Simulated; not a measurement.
# O6NiSr2Mo, LDA: a self-consistent calculation at fixed positions

Program: an electronic-structure code (development build), plane waves with its own PAW datasets. The cell matches entry 1541624 of the Crystallography Open Database, at 0.988 times its volume per atom.

## Input

Lengths are in Å, energies in eV and positions fractional. Keys for the starting density, mixing and convergence are left out.

```yaml
crystal:
  lattice:
    - [0.0, 3.92376089, 3.92376089]
    - [3.92376089, 0.0, 3.92376089]
    - [3.92376089, 3.92376089, 0.0]
  atoms:
    - { symbol: O, position: [0.75, 0.25, 0.25] }
    - { symbol: O, position: [0.25, 0.75, 0.25] }
    - { symbol: O, position: [0.25, 0.75, 0.75] }
    - { symbol: O, position: [0.75, 0.25, 0.75] }
    - { symbol: O, position: [0.25, 0.25, 0.75] }
    - { symbol: O, position: [0.75, 0.75, 0.25] }
    - { symbol: Ni, position: [0.5, 0.5, 0.5], spin: 2.0 }
    - { symbol: Sr, position: [0.25, 0.25, 0.25] }
    - { symbol: Sr, position: [0.75, 0.75, 0.75] }
    - { symbol: Mo, position: [0.0, 0.0, 0.0], spin: 2.0 }
kpoints:
  mp_grid: { grid: [4, 4, 4], shift: [0.0, 0.0, 0.0] }
magnetization:
  spin_polarized: true
scf:
  occupations: { method: fermi_dirac, width: 0.1133 }
hamiltonian:
  pseudopotentials: { kind: paw }
  xc: lda
basis:
  ecutwfc: 420
```

## Result

- Free energy: -20844.0936 eV per cell, -2084.4094 eV per atom (its zero depends on the PAW datasets)
- Energy extrapolated to zero smearing: -20844.0663 eV per cell
- Valence electrons: 88
- k-points at the start of the run: 8
- Spin: collinear
- Total spin moment of the cell: about 1.9 μB

Electrons near each atom are the smooth valence density's integral over a sphere (radii in Å: O 0.95, Ni 1.38, Sr 1.40, Mo 1.40). The spheres may overlap, only waves up to 11 Å⁻¹ are summed, and the values aren't ionic charges. The spin moments are the program's own, from other spheres that don't overlap.

| Atom | Electrons | Spin moment, μB |
|---|---|---|
| O 1 | 5.68 | 0.06 |
| O 2 | 5.68 | 0.06 |
| O 3 | 5.68 | 0.06 |
| O 4 | 5.68 | 0.06 |
| O 5 | 5.68 | 0.06 |
| O 6 | 5.68 | 0.06 |
| Ni 7 | 18.35 | 1.40 |
| Sr 8 | 8.04 | 0.00 |
| Sr 9 | 8.04 | 0.00 |
| Mo 10 | 13.46 | 0.01 |

Long-wave Fourier components of the smooth valence density, as its integral over the cell times exp(-iG·r), in electrons:

| h k l | d, Å | Re | Im |
|---|---|---|---|
| 0 1 0 | 4.531 | -5.32 | 0.00 |
| 1 0 0 | 4.531 | -5.32 | 0.00 |
| 0 0 1 | 4.531 | -5.32 | 0.00 |
| 1 1 1 | 4.531 | -5.32 | 0.00 |
| 0 1 1 | 3.924 | 22.4 | 0.00 |
| 1 0 1 | 3.924 | 22.4 | 0.00 |
| 1 1 0 | 3.924 | 22.4 | 0.00 |
| 1 -1 0 | 2.775 | 19.7 | 0.00 |
| 0 1 -1 | 2.775 | 19.7 | 0.00 |
| 1 0 -1 | 2.775 | 19.7 | 0.00 |
| 1 2 1 | 2.775 | 19.7 | 0.00 |
| 2 1 1 | 2.775 | 19.7 | 0.00 |
| 1 1 2 | 2.775 | 19.7 | 0.00 |
| 0 2 1 | 2.366 | -6.19 | 0.00 |

This state isn't known to be the ground state.
